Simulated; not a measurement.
# Rb2CaOsO6, PBE: a self-consistent calculation at fixed positions

Program: an electronic-structure code (development build), plane waves with its own PAW datasets. The cell is a known structure type with other elements put in, then strained and with its atoms displaced. It was generated, and needn't be a real material.

## Input

Lengths are in Å, energies in eV and positions fractional. Keys for the starting density, mixing and convergence are left out.

```yaml
crystal:
  lattice:
    - [-0.003406, 4.250396, 4.172914]
    - [4.187034, -0.015769, 4.185278]
    - [4.242659, 4.318385, -0.071394]
  atoms:
    - { symbol: Rb, position: [0.238282, 0.283615, 0.256484] }
    - { symbol: Rb, position: [0.820308, 0.728238, 0.744789] }
    - { symbol: Ca, position: [0.481451, 0.509878, 0.51003] }
    - { symbol: Os, position: [0.969551, 0.006836, 0.030621] }
    - { symbol: O, position: [0.782563, 0.237261, 0.230649] }
    - { symbol: O, position: [0.201523, 0.809635, 0.199951] }
    - { symbol: O, position: [0.19677, 0.762111, 0.799356] }
    - { symbol: O, position: [0.750301, 0.287132, 0.753054] }
    - { symbol: O, position: [0.230709, 0.246643, 0.761062] }
    - { symbol: O, position: [0.698945, 0.815792, 0.227135] }
kpoints:
  mp_grid: { grid: [4, 4, 4], shift: [0.5, 0.5, 0.5] }
magnetization:
  spin_polarized: false
scf:
  occupations: { method: fermi_dirac }
  lower_state_search: "off"
hamiltonian:
  pseudopotentials: { kind: paw }
  xc: pbe
basis:
  ecutwfc: 420
```

## Result

- Free energy: -23140.8143 eV per cell, -2314.0814 eV per atom (its zero depends on the PAW datasets)
- Energy extrapolated to zero smearing: -23140.7878 eV per cell
- Valence electrons: 80
- k-points at the start of the run: 32
- Spin: not polarised

Electrons near each atom are the smooth valence density's integral over a sphere (radii in Å: Rb 1.40, Ca 1.40, Os 1.40, O 0.95). The spheres may overlap, only waves up to 11 Å⁻¹ are summed, and the values aren't ionic charges.

| Atom | Electrons |
|---|---|
| Rb 1 | 7.51 |
| Rb 2 | 7.54 |
| Ca 3 | 8.76 |
| Os 4 | 15.67 |
| O 5 | 5.69 |
| O 6 | 5.76 |
| O 7 | 5.60 |
| O 8 | 5.55 |
| O 9 | 5.57 |
| O 10 | 5.60 |

Long-wave Fourier components of the smooth valence density, as its integral over the cell times exp(-iG·r), in electrons:

| h k l | d, Å | Re | Im |
|---|---|---|---|
| 0 0 1 | 4.972 | 9.25 | -1.48 |
| 0 1 0 | 4.885 | 6.24 | -0.79 |
| 1 0 0 | 4.868 | 11.1 | 1.06 |
| 1 1 1 | 4.861 | 7.07 | -0.21 |
| 1 0 1 | 4.291 | 18.2 | 1.91 |
| 0 1 1 | 4.216 | 17.3 | -5.40 |
| 1 1 0 | 4.214 | 16.9 | 3.47 |
| 0 1 -1 | 3.037 | 15.5 | 7.74 |
| 1 1 2 | 3.026 | 14.6 | -3.60 |
| 1 0 -1 | 3.001 | 13.8 | -0.03 |
| 1 -1 0 | 2.990 | 13.0 | 0.99 |
| 2 1 1 | 2.978 | 13.4 | -4.61 |
| 1 2 1 | 2.960 | 12.9 | -4.54 |
| 1 0 2 | 2.606 | 1.35 | -2.31 |

This state isn't known to be the ground state.
